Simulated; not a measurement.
# AgO2FeTi, PBE: a self-consistent calculation at fixed positions

Program: an electronic-structure code (development build), plane waves with its own PAW datasets. The cell is a crystal's, with a point defect. It was generated, and needn't be a real material.

## Input

Lengths are in Å, energies in eV and positions fractional. Keys for the starting density, mixing and convergence are left out.

```yaml
crystal:
  lattice:
    - [3.374897, -0.005933, 0.00094]
    - [-1.692587, 2.938424, 0.001328]
    - [-1.687244, 0.985682, 6.871388]
  atoms:
    - { symbol: Ag, position: [0.981855, 0.011438, 0.000331] }
    - { symbol: O, position: [0.121285, 0.878622, 0.338966] }
    - { symbol: O, position: [0.891737, 0.117706, 0.661123] }
    - { symbol: Fe, position: [0.505074, 0.49512, 0.494823], spin: 4, spin_axis: [-0.56359, -0.67554, -0.47542] }
    - { symbol: Ti, position: [0.139195, 0.705187, 0.746981], spin: 1, spin_axis: [0.16811, -0.88655, -0.43101] }
kpoints:
  mp_grid: { grid: [6, 6, 3], shift: [0.0, 0.0, 0.0] }
magnetization:
  noncollinear: true
  spin_orbit: false
scf:
  occupations: { method: fermi_dirac }
hamiltonian:
  pseudopotentials: { kind: paw }
  xc: pbe
basis:
  ecutwfc: 420
```

## Result

- Free energy: -15703.5757 eV per cell, -3140.7151 eV per atom (its zero depends on the PAW datasets)
- Energy extrapolated to zero smearing: -15703.5340 eV per cell
- Valence electrons: 59
- k-points at the start of the run: 56
- Spin: spinor wavefunctions
- Total spin moment of the cell: about (-1.6, -1.8, -1.3) μB

Electrons near each atom are the smooth valence density's integral over a sphere (radii in Å: Ag 1.40, O 0.95, Fe 1.40, Ti 1.40). The spheres may overlap, only waves up to 11 Å⁻¹ are summed, and the values aren't ionic charges. The spin moments are the program's own, under a smooth weight round each atom that overlaps its neighbours', so an atom can show some of a neighbour's spin and they needn't add up to the total.

| Atom | Electrons | Spin moment (x, y, z), μB |
|---|---|---|
| Ag 1 | 18.11 | 0.01, 0.02, 0.01 |
| O 2 | 5.51 | -0.20, -0.23, -0.16 |
| O 3 | 5.77 | -0.04, -0.04, -0.03 |
| Fe 4 | 15.41 | -1.71, -1.93, -1.38 |
| Ti 5 | 11.69 | 0.28, 0.32, 0.23 |

Long-wave Fourier components of the smooth valence density, as its integral over the cell times exp(-iG·r), in electrons:

| h k l | d, Å | Re | Im |
|---|---|---|---|
| 0 0 1 | 6.871 | -3.59 | 10.1 |
| 0 0 2 | 3.436 | 13.7 | 0.58 |
| 0 1 0 | 2.906 | 5.44 | 5.66 |
| 1 -1 -1 | 2.901 | 5.03 | 9.54 |
| 1 0 0 | 2.893 | 12.1 | -3.91 |
| 0 1 1 | 2.824 | 17.9 | -2.35 |
| 1 -1 0 | 2.818 | 17.2 | -1.42 |
| 1 0 -1 | 2.810 | 18.8 | -3.74 |
| 0 1 -1 | 2.549 | 19.8 | 0.77 |
| 1 -1 -2 | 2.547 | 19.6 | 3.50 |
| 1 0 1 | 2.543 | 18.4 | 5.71 |
| 0 1 2 | 2.393 | -4.40 | -7.29 |
| 1 -1 1 | 2.388 | -3.68 | -2.67 |
| 1 0 -2 | 2.382 | -9.98 | 7.04 |

This state isn't known to be the ground state.
